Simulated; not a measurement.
# Be2KF8Pb, r2SCAN: a self-consistent calculation at fixed positions

Program: an electronic-structure code (development build), plane waves with its own PAW datasets. The cell is a crystal's, with a point defect. It was generated, and needn't be a real material.

## Input

Lengths are in Å, energies in eV and positions fractional. Keys for the starting density, mixing and convergence are left out.

```yaml
crystal:
  lattice:
    - [5.447041, -0.063121, 0.071456]
    - [-2.778185, 4.775736, -0.010145]
    - [-2.652231, 1.649954, 6.691821]
  atoms:
    - { symbol: Be, position: [0.441694, 0.623512, 0.223146] }
    - { symbol: Be, position: [0.591597, 0.397475, 0.76376] }
    - { symbol: K, position: [0.181096, 0.769038, 0.631203] }
    - { symbol: F, position: [0.333253, 0.681306, 0.001517] }
    - { symbol: F, position: [0.647424, 0.343505, 0.99889] }
    - { symbol: Pb, position: [0.014734, 0.022157, 0.99975] }
    - { symbol: F, position: [0.28192, 0.732403, 0.286681] }
    - { symbol: F, position: [0.273158, 0.256282, 0.291265] }
    - { symbol: F, position: [0.739972, 0.710321, 0.29945] }
    - { symbol: F, position: [0.753077, 0.288794, 0.700298] }
    - { symbol: F, position: [0.278161, 0.26749, 0.713254] }
    - { symbol: F, position: [0.745426, 0.757883, 0.706649] }
kpoints:
  mp_grid: { grid: [4, 4, 3], shift: [0.0, 0.5, 0.0] }
magnetization:
  spin_polarized: false
scf:
  occupations: { method: fermi_dirac }
  lower_state_search: "off"
hamiltonian:
  pseudopotentials: { kind: paw }
  xc: r2scan
basis:
  ecutwfc: 500
```

## Result

- Free energy: -20138.5355 eV per cell, -1678.2113 eV per atom (its zero depends on the PAW datasets)
- Energy extrapolated to zero smearing: -20138.4270 eV per cell
- Valence electrons: 83
- k-points at the start of the run: 24
- Spin: not polarised

Electrons near each atom are the smooth valence density's integral over a sphere (radii in Å: Be 1.31, K 1.40, F 0.96, Pb 1.40). The spheres may overlap, only waves up to 11 Å⁻¹ are summed, and the values aren't ionic charges.

| Atom | Electrons |
|---|---|
| Be 1 | 6.54 |
| Be 2 | 5.87 |
| K 3 | 7.87 |
| F 4 | 6.79 |
| F 5 | 6.71 |
| Pb 6 | 11.54 |
| F 7 | 6.72 |
| F 8 | 6.66 |
| F 9 | 6.80 |
| F 10 | 6.76 |
| F 11 | 6.80 |
| F 12 | 6.71 |

Long-wave Fourier components of the smooth valence density, as its integral over the cell times exp(-iG·r), in electrons:

| h k l | d, Å | Re | Im |
|---|---|---|---|
| 0 0 1 | 6.717 | 9.52 | 5.58 |
| 1 -1 -1 | 4.624 | -1.09 | 6.57 |
| 0 1 0 | 4.605 | -1.41 | 5.83 |
| 1 0 0 | 4.583 | 0.25 | -6.92 |
| 1 -1 0 | 4.341 | 11.9 | -5.01 |
| 0 1 1 | 4.310 | 12.1 | -4.13 |
| 1 0 -1 | 4.196 | 9.91 | -1.91 |
| 1 0 1 | 3.477 | -7.21 | 4.33 |
| 0 1 -1 | 3.434 | -4.62 | -5.51 |
| 1 -1 -2 | 3.434 | -4.45 | -5.49 |
| 0 0 2 | 3.358 | -11.7 | -5.76 |
| 1 -1 1 | 3.106 | 6.89 | -1.08 |
| 0 1 2 | 3.088 | 5.93 | -1.78 |
| 1 0 -2 | 3.010 | 4.18 | 2.60 |

This state isn't known to be the ground state.
